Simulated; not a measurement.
# Y2P6, BLYP: a self-consistent calculation at fixed positions

Program: an electronic-structure code (development build), plane waves with its own PAW datasets. The cell is a known structure type with other elements put in, at an estimated volume. It was generated, and needn't be a real material.

## Input

Lengths are in Å, energies in eV and positions fractional. Keys for the starting density, mixing and convergence are left out.

```yaml
crystal:
  lattice:
    - [3.700018, 0.0, 0.0]
    - [1.850009, -10.932147, 0.0]
    - [0.0, 0.0, -3.701316]
  atoms:
    - { symbol: "Y", position: [0.3298, 0.3404, 0.25] }
    - { symbol: "Y", position: [0.6702, 0.6596, 0.75] }
    - { symbol: P, position: [0.20566, 0.58868, 0.25] }
    - { symbol: P, position: [0.79434, 0.41132, 0.75] }
    - { symbol: P, position: [0.92803, 0.14394, 0.25] }
    - { symbol: P, position: [0.07197, 0.85606, 0.75] }
    - { symbol: P, position: [0.42816, 0.14368, 0.75] }
    - { symbol: P, position: [0.57184, 0.85632, 0.25] }
kpoints:
  mp_grid: { grid: [5, 2, 5], shift: [0.5, 0.5, 0.0] }
magnetization:
  spin_polarized: false
scf:
  occupations: { method: fermi_dirac }
  lower_state_search: "off"
hamiltonian:
  pseudopotentials: { kind: paw }
  xc: blyp
basis:
  ecutwfc: 420
```

## Result

- Free energy: -12281.9837 eV per cell, -1535.2480 eV per atom (its zero depends on the PAW datasets)
- Energy extrapolated to zero smearing: -12281.8744 eV per cell
- Valence electrons: 52
- k-points at the start of the run: 15
- Spin: not polarised

Electrons near each atom are the smooth valence density's integral over a sphere (radii in Å: Y 1.40, P 1.39). The spheres may overlap, only waves up to 11 Å⁻¹ are summed, and the values aren't ionic charges.

| Atom | Electrons |
|---|---|
| Y 1 | 9.18 |
| Y 2 | 9.18 |
| P 3 | 4.59 |
| P 4 | 4.59 |
| P 5 | 4.33 |
| P 6 | 4.33 |
| P 7 | 4.33 |
| P 8 | 4.33 |

Long-wave Fourier components of the smooth valence density, as its integral over the cell times exp(-iG·r), in electrons:

| h k l | d, Å | Re | Im |
|---|---|---|---|
| 0 1 0 | 10.932 | -7.50 | 0.00 |
| 0 2 0 | 5.466 | -7.26 | 0.00 |
| 1 0 0 | 3.648 | -4.79 | 0.00 |
| 1 1 0 | 3.648 | -4.80 | 0.00 |
| 0 3 0 | 3.644 | 4.60 | 0.00 |
| 0 1 1 | 3.506 | -7.94 | 0.00 |
| 0 1 -1 | 3.506 | 7.94 | 0.00 |
| 1 2 0 | 3.299 | 8.43 | 0.00 |
| 1 -1 0 | 3.299 | 8.43 | 0.00 |
| 0 2 1 | 3.065 | 6.38 | 0.00 |
| 0 2 -1 | 3.065 | -6.38 | 0.00 |
| 1 3 0 | 2.825 | -2.68 | 0.00 |
| 1 -2 0 | 2.825 | -2.68 | 0.00 |
| 0 4 0 | 2.733 | -12.6 | 0.00 |

This state isn't known to be the ground state.
